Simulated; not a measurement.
# Sn4Pd4Y4, r2SCAN with spin-orbit coupling: a self-consistent calculation at fixed positions

Program: an electronic-structure code (development build), plane waves with its own PAW datasets. The cell is a known structure type with other elements put in, at an estimated volume. It was generated, and needn't be a real material.

## Input

Lengths are in Å, energies in eV and positions fractional. Keys for the starting density, mixing and convergence are left out.

```yaml
crystal:
  lattice:
    - [7.311351, 0.0, 0.0]
    - [0.0, 4.557938, 0.0]
    - [0.0, 0.0, 7.864698]
  atoms:
    - { symbol: Sn, position: [0.301, 0.25, 0.41] }
    - { symbol: Sn, position: [0.199, 0.75, 0.91] }
    - { symbol: Sn, position: [0.801, 0.25, 0.09] }
    - { symbol: Sn, position: [0.699, 0.75, 0.59] }
    - { symbol: Pd, position: [0.199, 0.25, 0.09] }
    - { symbol: Pd, position: [0.301, 0.75, 0.59] }
    - { symbol: Pd, position: [0.699, 0.25, 0.41] }
    - { symbol: Pd, position: [0.801, 0.75, 0.91] }
    - { symbol: "Y", position: [0.0, 0.25, 0.7] }
    - { symbol: "Y", position: [0.5, 0.75, 0.2] }
    - { symbol: "Y", position: [0.5, 0.25, 0.8] }
    - { symbol: "Y", position: [0.0, 0.75, 0.3] }
kpoints:
  mp_grid: { grid: [3, 4, 3], shift: [0.5, 0.0, 0.5] }
magnetization:
  noncollinear: true
  spin_orbit: true
scf:
  occupations: { method: fermi_dirac, width: 0.0111 }
hamiltonian:
  pseudopotentials: { kind: paw_fr }
  xc: r2scan
basis:
  ecutwfc: 500
```

## Result

- Free energy: -67459.6099 eV per cell, -5621.6342 eV per atom (its zero depends on the PAW datasets)
- Energy extrapolated to zero smearing: -67459.6097 eV per cell
- Valence electrons: 172
- k-points at the start of the run: 12
- Spin: spinor wavefunctions, with every site's spin moment under 0.01 μB

Electrons near each atom are the smooth valence density's integral over a sphere (radii in Å: Sn 1.40, Pd 1.40, Y 1.40). The spheres may overlap, only waves up to 11 Å⁻¹ are summed, and the values aren't ionic charges.

| Atom | Electrons |
|---|---|
| Sn 1 | 12.49 |
| Sn 2 | 12.49 |
| Sn 3 | 12.49 |
| Sn 4 | 12.49 |
| Pd 5 | 17.44 |
| Pd 6 | 17.44 |
| Pd 7 | 17.44 |
| Pd 8 | 17.44 |
| Y 9 | 8.79 |
| Y 10 | 8.79 |
| Y 11 | 8.79 |
| Y 12 | 8.79 |

Long-wave Fourier components of the smooth valence density, as its integral over the cell times exp(-iG·r), in electrons:

| h k l | d, Å | Re | Im |
|---|---|---|---|
| 1 0 1 | 5.355 | 18.6 | 0.00 |
| 1 0 -1 | 5.355 | 18.6 | 0.00 |
| 0 1 1 | 3.943 | -25.5 | 0.00 |
| 0 1 -1 | 3.943 | 25.5 | 0.00 |
| 0 0 2 | 3.932 | 18.7 | 0.00 |
| 2 0 0 | 3.656 | -48.1 | 0.00 |
| 1 1 1 | 3.471 | -12.1 | 0.00 |
| 1 1 -1 | 3.471 | -12.1 | 0.00 |
| 1 -1 1 | 3.471 | 12.1 | 0.00 |
| 1 -1 -1 | 3.471 | 12.1 | 0.00 |
| 1 0 2 | 3.463 | -13.0 | 0.00 |
| 1 0 -2 | 3.463 | 13.0 | 0.00 |
| 2 0 1 | 3.315 | -4.68 | 0.00 |
| 2 0 -1 | 3.315 | 4.68 | 0.00 |

This state isn't known to be the ground state.
